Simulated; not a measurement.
# O2Y2S, BLYP: a self-consistent calculation at fixed positions

Program: an electronic-structure code (development build), plane waves with its own PAW datasets. The cell is a known structure type with other elements put in, at an estimated volume. It was generated, and needn't be a real material.

## Input

Lengths are in Å, energies in eV and positions fractional. Keys for the starting density, mixing and convergence are left out.

```yaml
crystal:
  lattice:
    - [1.879343, 3.255114, 0.0]
    - [-1.879343, 3.255114, 0.0]
    - [0.0, 0.0, 6.504256]
  atoms:
    - { symbol: O, position: [0.3333, 0.3334, 0.372] }
    - { symbol: O, position: [0.6667, 0.6666, 0.628] }
    - { symbol: "Y", position: [0.6667, 0.6666, 0.268] }
    - { symbol: "Y", position: [0.3333, 0.3334, 0.732] }
    - { symbol: S, position: [0.0, 0.0, 0.0] }
kpoints:
  mp_grid: { grid: [6, 6, 3], shift: [0.0, 0.0, 0.5] }
magnetization:
  spin_polarized: false
scf:
  occupations: { method: fermi_dirac }
  lower_state_search: "off"
hamiltonian:
  pseudopotentials: { kind: paw }
  xc: blyp
basis:
  ecutwfc: 420
```

## Result

- Free energy: -9779.0876 eV per cell, -1955.8175 eV per atom (its zero depends on the PAW datasets)
- Energy extrapolated to zero smearing: -9779.0876 eV per cell
- Valence electrons: 40
- k-points at the start of the run: 34
- Spin: not polarised

Electrons near each atom are the smooth valence density's integral over a sphere (radii in Å: O 0.95, Y 1.40, S 1.32). The spheres may overlap, only waves up to 11 Å⁻¹ are summed, and the values aren't ionic charges.

| Atom | Electrons |
|---|---|
| O 1 | 5.74 |
| O 2 | 5.74 |
| Y 3 | 8.99 |
| Y 4 | 8.99 |
| S 5 | 5.59 |

Long-wave Fourier components of the smooth valence density, as its integral over the cell times exp(-iG·r), in electrons:

| h k l | d, Å | Re | Im |
|---|---|---|---|
| 0 0 1 | 6.504 | -4.88 | 0.00 |
| 0 1 0 | 3.255 | -7.52 | 0.00 |
| 1 1 0 | 3.255 | -7.52 | 0.00 |
| 1 0 0 | 3.255 | -7.52 | 0.00 |
| 0 0 2 | 3.252 | -8.49 | 0.00 |
| 0 1 1 | 2.911 | 9.50 | 0.00 |
| 0 1 -1 | 2.911 | 3.21 | 0.00 |
| 1 0 1 | 2.911 | 9.49 | 0.00 |
| 1 0 -1 | 2.911 | 3.20 | 0.00 |
| 1 1 1 | 2.911 | 3.20 | 0.00 |
| 1 1 -1 | 2.911 | 9.49 | 0.00 |
| 0 1 2 | 2.301 | 10.1 | 0.00 |
| 0 1 -2 | 2.301 | 0.33 | 0.00 |
| 1 0 2 | 2.301 | 10.1 | 0.00 |

This state isn't known to be the ground state.
